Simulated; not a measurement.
# Co2Sb3Si, a composed functional +U: a self-consistent calculation at fixed positions

Program: an electronic-structure code (development build), plane waves with its own PAW datasets. The cell is a crystal's, with a point defect. It was generated, and needn't be a real material.

## Input

Lengths are in Å, energies in eV and positions fractional. Keys for the starting density, mixing and convergence are left out.

```yaml
crystal:
  lattice:
    - [5.977845, 0.034312, -0.007545]
    - [0.034312, 5.950384, -0.006212]
    - [-0.00511, -0.004207, 4.031322]
  atoms:
    - { symbol: Co, position: [0.988431, 0.995022, 0.004094] }
    - { symbol: Co, position: [0.493611, 0.507128, 0.495957] }
    - { symbol: Sb, position: [0.300735, 0.315588, 0.998474] }
    - { symbol: Sb, position: [0.197142, 0.812744, 0.487796] }
    - { symbol: Sb, position: [0.685985, 0.694602, 0.007617] }
    - { symbol: Si, position: [0.80767, 0.185082, 0.491422] }
kpoints:
  mp_grid: { grid: [3, 3, 5], shift: [0.0, 0.5, 0.5] }
magnetization:
  spin_polarized: false
scf:
  occupations: { method: fermi_dirac, width: 0.0609 }
  lower_state_search: "off"
hamiltonian:
  pseudopotentials: { kind: paw }
  xc: { exchange: r2scan, correlation: pbe }
  hubbard:
    projectors: all-electron-ortho-atomic
    sites: [{ species: Co, l: d, u: 2.54, j: 0.97 }]
basis:
  ecutwfc: 500
```

## Result

- Free energy: -30392.3355 eV per cell, -5065.3892 eV per atom (its zero depends on the PAW datasets)
- Energy extrapolated to zero smearing: -30392.3238 eV per cell
- Valence electrons: 83
- k-points at the start of the run: 23
- Spin: not polarised

Electrons near each atom are the smooth valence density's integral over a sphere (radii in Å: Co 1.39, Sb 1.40, Si 1.40). The spheres may overlap, only waves up to 11 Å⁻¹ are summed, and the values aren't ionic charges.

| Atom | Electrons |
|---|---|
| Co 1 | 16.74 |
| Co 2 | 16.82 |
| Sb 3 | 13.00 |
| Sb 4 | 13.03 |
| Sb 5 | 13.04 |
| Si 6 | 2.85 |

Eigenvalues of the Hubbard occupation matrices (for one spin):

- Co 1 3d: 0.61 0.65 0.88 0.90 0.95
- Co 2 3d: 0.59 0.67 0.88 0.90 0.95

Long-wave Fourier components of the smooth valence density, as its integral over the cell times exp(-iG·r), in electrons:

| h k l | d, Å | Re | Im |
|---|---|---|---|
| 1 0 0 | 5.978 | -3.85 | -9.24 |
| 0 1 0 | 5.950 | -3.42 | 10.6 |
| 1 1 0 | 4.242 | 25.8 | 0.70 |
| 1 -1 0 | 4.193 | 41.3 | -2.49 |
| 0 0 1 | 4.031 | 8.98 | -2.08 |
| 1 0 -1 | 3.346 | 16.4 | 9.19 |
| 0 1 -1 | 3.341 | 14.2 | -7.42 |
| 1 0 1 | 3.338 | 16.2 | 8.93 |
| 0 1 1 | 3.334 | 16.5 | -7.82 |
| 2 0 0 | 2.989 | 4.18 | -3.03 |
| 0 2 0 | 2.975 | 5.51 | 6.00 |
| 1 1 -1 | 2.927 | -21.9 | 2.87 |
| 1 1 1 | 2.917 | -22.5 | 0.62 |
| 1 -1 -1 | 2.906 | 24.4 | 6.26 |

This state isn't known to be the ground state.
